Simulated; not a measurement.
# EuGa5Be, r2SCAN: a self-consistent calculation at fixed positions

Program: an electronic-structure code (development build), plane waves with its own PAW datasets. The cell is a known structure type with other elements put in, then strained and with its atoms displaced. It was generated, and needn't be a real material.

## Input

Lengths are in Å, energies in eV and positions fractional. Keys for the starting density, mixing and convergence are left out.

```yaml
crystal:
  lattice:
    - [4.383125, 0.147836, -0.007058]
    - [0.147836, 4.391196, -0.004688]
    - [-0.011027, -0.007325, 7.007031]
  atoms:
    - { symbol: Eu, position: [0.999876, 0.97029, 0.995935] }
    - { symbol: Ga, position: [0.025208, 0.476535, 0.318085] }
    - { symbol: Ga, position: [0.44846, 0.002304, 0.321744] }
    - { symbol: Ga, position: [0.011691, 0.485465, 0.681239] }
    - { symbol: Ga, position: [0.519014, 0.028558, 0.672701] }
    - { symbol: Ga, position: [0.473486, 0.52751, 0.990666] }
    - { symbol: Be, position: [0.013969, 0.953862, 0.497743] }
kpoints:
  mp_grid: { grid: [4, 4, 3], shift: [0.5, 0.5, 0.0] }
magnetization:
  spin_polarized: false
scf:
  occupations: { method: fermi_dirac, width: 0.0782 }
  lower_state_search: standard
hamiltonian:
  pseudopotentials: { kind: paw }
  xc: r2scan
basis:
  ecutwfc: 500
```

## Result

- Free energy: -27818.4312 eV per cell, -3974.0616 eV per atom (its zero depends on the PAW datasets)
- Energy extrapolated to zero smearing: -27818.3747 eV per cell
- Valence electrons: 84
- k-points at the start of the run: 24
- Spin: not polarised

Electrons near each atom are the smooth valence density's integral over a sphere (radii in Å: Eu 1.40, Ga 1.40, Be 1.31). The spheres may overlap, only waves up to 11 Å⁻¹ are summed, and the values aren't ionic charges.

| Atom | Electrons |
|---|---|
| Eu 1 | 14.83 |
| Ga 2 | 12.03 |
| Ga 3 | 12.10 |
| Ga 4 | 12.03 |
| Ga 5 | 12.04 |
| Ga 6 | 11.93 |
| Be 7 | 1.86 |

Long-wave Fourier components of the smooth valence density, as its integral over the cell times exp(-iG·r), in electrons:

| h k l | d, Å | Re | Im |
|---|---|---|---|
| 0 0 1 | 7.007 | 4.56 | 0.85 |
| 0 1 0 | 4.384 | 2.84 | -0.08 |
| 1 0 0 | 4.376 | 3.55 | -6.49 |
| 0 1 -1 | 3.720 | -1.11 | 6.15 |
| 1 0 -1 | 3.717 | 5.66 | 0.69 |
| 0 1 1 | 3.713 | 0.46 | 4.83 |
| 1 0 1 | 3.706 | -3.63 | -0.26 |
| 0 0 2 | 3.503 | -3.03 | 1.27 |
| 1 1 0 | 3.207 | -16.8 | 1.77 |
| 1 -1 0 | 2.998 | -16.9 | 1.69 |
| 1 1 -1 | 2.920 | 37.4 | 0.68 |
| 1 1 1 | 2.912 | 28.1 | 2.43 |
| 1 -1 -1 | 2.757 | 32.1 | 1.11 |
| 1 -1 1 | 2.755 | 29.7 | 1.41 |

This state isn't known to be the ground state.
